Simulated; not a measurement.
# Zn2C2Ge6, r2SCAN: a self-consistent calculation at fixed positions

Program: an electronic-structure code (development build), plane waves with its own PAW datasets. The cell is a known structure type with other elements put in, at an estimated volume. It was generated, and needn't be a real material.

## Input

Lengths are in Å, energies in eV and positions fractional. Keys for the starting density, mixing and convergence are left out.

```yaml
crystal:
  lattice:
    - [5.449671, 0.0, 0.0]
    - [-2.724835, 4.719561, 0.0]
    - [-2.724835, 1.573187, 5.866091]
  atoms:
    - { symbol: Zn, position: [0.0, 0.0, 0.0] }
    - { symbol: Zn, position: [0.5, 0.5, 0.5] }
    - { symbol: C, position: [0.25, 0.75, 0.75] }
    - { symbol: C, position: [0.75, 0.25, 0.25] }
    - { symbol: Ge, position: [0.5264, 0.75, 0.75] }
    - { symbol: Ge, position: [0.25, 0.0264, 0.75] }
    - { symbol: Ge, position: [0.9736, 0.4736, 0.75] }
    - { symbol: Ge, position: [0.4736, 0.25, 0.25] }
    - { symbol: Ge, position: [0.75, 0.9736, 0.25] }
    - { symbol: Ge, position: [0.0264, 0.5264, 0.25] }
kpoints:
  mp_grid: { grid: [4, 4, 3], shift: [0.5, 0.5, 0.0] }
magnetization:
  spin_polarized: false
scf:
  occupations: { method: fermi_dirac }
  lower_state_search: "off"
hamiltonian:
  pseudopotentials: { kind: paw }
  xc: r2scan
basis:
  ecutwfc: 500
```

## Result

- Free energy: -32947.1334 eV per cell, -3294.7133 eV per atom (its zero depends on the PAW datasets)
- Energy extrapolated to zero smearing: -32947.0834 eV per cell
- Valence electrons: 116
- k-points at the start of the run: 16
- Spin: not polarised

Electrons near each atom are the smooth valence density's integral over a sphere (radii in Å: Zn 1.40, C 1.06, Ge 1.40). The spheres may overlap, only waves up to 11 Å⁻¹ are summed, and the values aren't ionic charges.

| Atom | Electrons |
|---|---|
| Zn 1 | 11.88 |
| Zn 2 | 11.88 |
| C 3 | 5.74 |
| C 4 | 5.74 |
| Ge 5 | 14.08 |
| Ge 6 | 14.08 |
| Ge 7 | 14.07 |
| Ge 8 | 14.08 |
| Ge 9 | 14.08 |
| Ge 10 | 14.07 |

Long-wave Fourier components of the smooth valence density, as its integral over the cell times exp(-iG·r), in electrons:

| h k l | d, Å | Re | Im |
|---|---|---|---|
| 1 0 -1 | 4.159 | -1.63 | 0.00 |
| 0 1 1 | 4.159 | -1.63 | 0.00 |
| 1 -1 0 | 4.159 | -1.62 | 0.00 |
| 1 0 1 | 3.218 | 36.4 | 0.00 |
| 0 1 -1 | 3.218 | 36.4 | 0.00 |
| 1 -1 -2 | 3.218 | 36.4 | 0.00 |
| 0 0 2 | 2.933 | -45.5 | 0.00 |
| 1 1 0 | 2.725 | -2.51 | 0.00 |
| 2 -1 -1 | 2.725 | -2.51 | 0.00 |
| 1 -2 -1 | 2.725 | -2.51 | 0.00 |
| 1 1 1 | 2.471 | 39.5 | 0.00 |
| 1 1 -1 | 2.471 | -39.5 | 0.00 |
| 1 -2 0 | 2.471 | 39.5 | 0.00 |
| 2 -1 0 | 2.471 | -39.5 | 0.00 |

This state isn't known to be the ground state.
